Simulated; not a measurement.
# La2In2Pd4, a composed functional: a self-consistent calculation at fixed positions

Program: an electronic-structure code (development build), plane waves with its own PAW datasets. The cell is strained, with displaced atoms. It was generated, and needn't be a real material.

## Input

Lengths are in Å, energies in eV and positions fractional. Keys for the starting density, mixing and convergence are left out.

```yaml
crystal:
  lattice:
    - [2.228782, 4.161269, 0.008831]
    - [-2.227594, 4.160583, -0.039377]
    - [0.09709, -0.035518, 9.657033]
  atoms:
    - { symbol: La, position: [0.361304, 0.34925, 0.245598] }
    - { symbol: La, position: [0.647641, 0.662576, 0.744712] }
    - { symbol: In, position: [0.008789, 0.999618, 0.033395] }
    - { symbol: In, position: [0.9289, 0.034842, 0.500355] }
    - { symbol: Pd, position: [0.293715, 0.366231, 0.564786] }
    - { symbol: Pd, position: [0.610052, 0.762889, 0.084034] }
    - { symbol: Pd, position: [0.307397, 0.392546, 0.961405] }
    - { symbol: Pd, position: [0.73325, 0.598198, 0.411758] }
kpoints:
  mp_grid: { grid: [5, 5, 2], shift: [0.5, 0.0, 0.0] }
magnetization:
  spin_polarized: false
scf:
  occupations: { method: fermi_dirac }
  lower_state_search: "off"
hamiltonian:
  pseudopotentials: { kind: paw }
  xc: { exchange: b88, correlation: none }
basis:
  ecutwfc: 420
```

## Result

- Free energy: -51167.6918 eV per cell, -6395.9615 eV per atom (its zero depends on the PAW datasets)
- Energy extrapolated to zero smearing: -51167.6139 eV per cell
- Valence electrons: 120
- k-points at the start of the run: 26
- Spin: not polarised

Electrons near each atom are the smooth valence density's integral over a sphere (radii in Å: La 1.40, In 1.40, Pd 1.40). The spheres may overlap, only waves up to 11 Å⁻¹ are summed, and the values aren't ionic charges.

| Atom | Electrons |
|---|---|
| La 1 | 8.35 |
| La 2 | 8.14 |
| In 3 | 11.78 |
| In 4 | 11.73 |
| Pd 5 | 17.40 |
| Pd 6 | 17.47 |
| Pd 7 | 17.43 |
| Pd 8 | 17.42 |

Long-wave Fourier components of the smooth valence density, as the integral over the cell of the density times exp(-iG·r), in electrons:

| h k l | d, Å | Re | Im |
|---|---|---|---|
| 0 0 1 | 9.655 | 0.81 | -9.33 |
| 0 0 2 | 4.828 | 43.4 | -8.71 |
| 1 1 0 | 4.161 | -14.0 | 4.94 |
| 1 0 0 | 3.929 | -10.6 | -0.09 |
| 0 1 0 | 3.927 | -18.6 | 1.03 |
| 1 1 -1 | 3.831 | 8.52 | -0.33 |
| 1 1 1 | 3.811 | -8.29 | 3.41 |
| 0 1 -1 | 3.666 | 0.47 | 9.96 |
| 1 0 1 | 3.658 | 2.63 | -7.04 |
| 1 0 -1 | 3.620 | -19.2 | -10.5 |
| 0 1 1 | 3.611 | 16.1 | 5.27 |
| 0 0 3 | 3.218 | 4.53 | -9.37 |
| 1 1 -2 | 3.163 | -0.79 | 7.47 |
| 1 1 2 | 3.140 | 6.76 | 11.3 |

This state isn't known to be the ground state.
